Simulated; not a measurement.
# Ge4Pd4, a composed functional: a self-consistent calculation at fixed positions

Program: an electronic-structure code (development build), plane waves with its own PAW datasets. The cell is strained, with displaced atoms. It was generated, and needn't be a real material.

## Input

Lengths are in Å, energies in eV and positions fractional. Keys for the starting density, mixing and convergence are left out.

```yaml
crystal:
  lattice:
    - [5.727452, 0.10715, -0.013959]
    - [0.064509, 3.495133, -0.101058]
    - [-0.01511, -0.181707, 6.32978]
  atoms:
    - { symbol: Ge, position: [0.195792, 0.279195, 0.576552] }
    - { symbol: Ge, position: [0.313888, 0.754486, 0.07975] }
    - { symbol: Ge, position: [0.688377, 0.235415, 0.915292] }
    - { symbol: Ge, position: [0.813162, 0.736073, 0.429847] }
    - { symbol: Pd, position: [0.019482, 0.256972, 0.180569] }
    - { symbol: Pd, position: [0.4985, 0.740347, 0.687425] }
    - { symbol: Pd, position: [0.499583, 0.249587, 0.308202] }
    - { symbol: Pd, position: [0.992876, 0.747409, 0.808158] }
kpoints:
  mp_grid: { grid: [3, 5, 3], shift: [0.0, 0.5, 0.0] }
magnetization:
  spin_polarized: false
scf:
  occupations: { method: gaussian, width: 0.0358 }
  lower_state_search: "off"
hamiltonian:
  pseudopotentials: { kind: paw }
  xc: { exchange: { rpbe: 0.8, rpw86: 0.2 }, correlation: pbe }
basis:
  ecutwfc: 420
```

## Result

- Free energy: -45177.8754 eV per cell, -5647.2344 eV per atom (its zero depends on the PAW datasets)
- Energy extrapolated to zero smearing: -45177.8738 eV per cell
- Valence electrons: 128
- k-points at the start of the run: 23
- Spin: not polarised

Electrons near each atom are the smooth valence density's integral over a sphere (radii in Å: Ge 1.40, Pd 1.40). The spheres may overlap, only waves up to 11 Å⁻¹ are summed, and the values aren't ionic charges.

| Atom | Electrons |
|---|---|
| Ge 1 | 13.14 |
| Ge 2 | 13.16 |
| Ge 3 | 13.10 |
| Ge 4 | 13.06 |
| Pd 5 | 17.55 |
| Pd 6 | 17.61 |
| Pd 7 | 17.58 |
| Pd 8 | 17.60 |

Long-wave Fourier components of the smooth valence density, as its integral over the cell times exp(-iG·r), in electrons:

| h k l | d, Å | Re | Im |
|---|---|---|---|
| 0 0 1 | 6.322 | -0.02 | 1.07 |
| 1 0 0 | 5.724 | -0.71 | -1.60 |
| 1 0 -1 | 4.250 | 9.90 | -1.00 |
| 1 0 1 | 4.237 | 3.82 | -0.07 |
| 0 1 0 | 3.489 | -3.10 | 0.16 |
| 0 0 2 | 3.161 | -12.3 | -1.86 |
| 0 1 -1 | 3.132 | 29.4 | -0.64 |
| 1 1 0 | 3.029 | -3.33 | 2.03 |
| 0 1 1 | 2.983 | -21.6 | -1.68 |
| 1 -1 0 | 2.932 | 0.51 | 0.98 |
| 2 0 0 | 2.862 | 17.4 | -0.48 |
| 1 1 -1 | 2.789 | 31.0 | -2.81 |
| 1 0 -2 | 2.771 | 30.7 | 0.97 |
| 1 0 2 | 2.763 | -28.4 | 0.22 |

This state isn't known to be the ground state.
